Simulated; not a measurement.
# AsY2, HSE06: a self-consistent calculation at fixed positions

Program: an electronic-structure code (development build), plane waves with its own PAW datasets. The cell is a known structure type with other elements put in, at an estimated volume. It was generated, and needn't be a real material.

## Input

Lengths are in Å, energies in eV and positions fractional. Keys for the starting density, mixing and convergence are left out.

```yaml
crystal:
  lattice:
    - [1.940022, 3.360213, 0.0]
    - [-1.940022, 3.360213, 0.0]
    - [0.0, -2.240142, 6.409581]
  atoms:
    - { symbol: As, position: [0.0, 0.0, 0.0] }
    - { symbol: "Y", position: [0.25793, 0.25793, 0.77379] }
    - { symbol: "Y", position: [0.74207, 0.74207, 0.22621] }
kpoints:
  mp_grid: { grid: [3, 3, 2], shift: [0, 0, 0] }
magnetization:
  spin_polarized: false
scf:
  occupations: { method: fermi_dirac }
hamiltonian:
  pseudopotentials: { kind: paw }
  xc: hse06
basis:
  ecutwfc: 420
```

## Result

The hybrid ran on the mesh above. Its free energy and density were then corrected to a 5×5×3 mesh, by adding the change that a PBE run showed between the two meshes.

- Free energy: -12562.1201 eV per cell, -4187.3734 eV per atom (its zero depends on the PAW datasets)
- Valence electrons: 37
- k-points at the start of the run: 8
- Spin: not polarised

Electrons near each atom are the smooth valence density's integral over a sphere (radii in Å: As 1.40, Y 1.40). The spheres may overlap, only waves up to 11 Å⁻¹ are summed, and the values aren't ionic charges.

| Atom | Electrons |
|---|---|
| As 1 | 14.64 |
| Y 2 | 8.93 |
| Y 3 | 8.93 |

Long-wave Fourier components of the smooth valence density, as its integral over the cell times exp(-iG·r), in electrons:

| h k l | d, Å | Re | Im |
|---|---|---|---|
| 0 0 1 | 6.410 | 16.4 | 0.00 |
| 0 1 0 | 3.310 | 10.1 | 0.00 |
| 1 1 -1 | 3.310 | 10.1 | 0.00 |
| 1 0 0 | 3.310 | 10.1 | 0.00 |
| 0 0 2 | 3.205 | -0.03 | 0.00 |
| 0 1 -1 | 3.172 | -0.43 | 0.00 |
| 1 1 0 | 3.172 | -0.43 | 0.00 |
| 1 0 -1 | 3.172 | -0.43 | 0.00 |
| 0 1 1 | 2.754 | 18.8 | 0.00 |
| 1 1 -2 | 2.754 | 18.8 | 0.00 |
| 1 0 1 | 2.754 | 18.8 | 0.00 |
| 0 1 -2 | 2.530 | 6.72 | 0.00 |
| 1 0 -2 | 2.530 | 6.72 | 0.00 |
| 1 1 1 | 2.530 | 6.71 | 0.00 |

This state isn't known to be the ground state.
